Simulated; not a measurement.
# Ga3TeS6, PBE: a self-consistent calculation at fixed positions

Program: an electronic-structure code (development build), plane waves with its own PAW datasets. The cell is a crystal's, with a point defect. It was generated, and needn't be a real material.

## Input

Lengths are in Å, energies in eV and positions fractional. Keys for the starting density, mixing and convergence are left out.

```yaml
crystal:
  lattice:
    - [0.007343, 6.489786, 0.096839]
    - [5.658388, -3.238516, -0.063134]
    - [3.720873, -0.086797, -6.297833]
  atoms:
    - { symbol: Ga, position: [0.441721, 0.085365, 0.877795] }
    - { symbol: Te, position: [0.637058, 0.075046, 0.365991] }
    - { symbol: Ga, position: [0.143562, 0.404045, 0.886784] }
    - { symbol: Ga, position: [0.260797, 0.397381, 0.38283] }
    - { symbol: S, position: [0.069782, 0.980673, 0.019188] }
    - { symbol: S, position: [0.899544, 0.975474, 0.527498] }
    - { symbol: S, position: [0.25049, 0.670484, 0.509835] }
    - { symbol: S, position: [0.438237, 0.695144, 0.990159] }
    - { symbol: S, position: [0.757175, 0.363958, 0.987757] }
    - { symbol: S, position: [0.595338, 0.348378, 0.485195] }
kpoints:
  mp_grid: { grid: [4, 4, 3], shift: [0.5, 0.5, 0.0] }
magnetization:
  spin_polarized: false
scf:
  occupations: { method: fermi_dirac }
  lower_state_search: "off"
hamiltonian:
  pseudopotentials: { kind: paw }
  xc: pbe
basis:
  ecutwfc: 420
```

## Result

- Free energy: -23742.2198 eV per cell, -2374.2220 eV per atom (its zero depends on the PAW datasets)
- Energy extrapolated to zero smearing: -23742.1525 eV per cell
- Valence electrons: 91
- k-points at the start of the run: 24
- Spin: not polarised

Electrons near each atom are the smooth valence density's integral over a sphere (radii in Å: Ga 1.40, Te 1.40, S 1.32). The spheres may overlap, only waves up to 11 Å⁻¹ are summed, and the values aren't ionic charges.

| Atom | Electrons |
|---|---|
| Ga 1 | 12.16 |
| Te 2 | 14.42 |
| Ga 3 | 12.13 |
| Ga 4 | 12.07 |
| S 5 | 5.30 |
| S 6 | 5.42 |
| S 7 | 5.47 |
| S 8 | 5.35 |
| S 9 | 5.40 |
| S 10 | 5.35 |

Long-wave Fourier components of the smooth valence density, as its integral over the cell times exp(-iG·r), in electrons:

| h k l | d, Å | Re | Im |
|---|---|---|---|
| 0 0 1 | 6.286 | -0.48 | -1.53 |
| 1 0 0 | 5.441 | -12.7 | -12.5 |
| 0 1 1 | 5.414 | -2.16 | -1.57 |
| 1 -1 0 | 5.357 | -12.0 | 14.7 |
| 1 -1 -1 | 4.879 | -9.67 | -6.00 |
| 0 1 0 | 4.867 | 2.60 | -21.7 |
| 1 0 1 | 4.777 | 11.6 | -3.17 |
| 1 0 -1 | 3.667 | -3.31 | -9.86 |
| 0 1 2 | 3.612 | 19.1 | 0.26 |
| 1 -1 1 | 3.574 | 2.90 | -8.45 |
| 1 1 1 | 3.265 | 0.80 | -25.8 |
| 1 -2 -1 | 3.260 | -0.19 | -28.6 |
| 2 -1 0 | 3.244 | 28.6 | -0.63 |
| 1 -1 -2 | 3.166 | 13.0 | 11.4 |

This state isn't known to be the ground state.
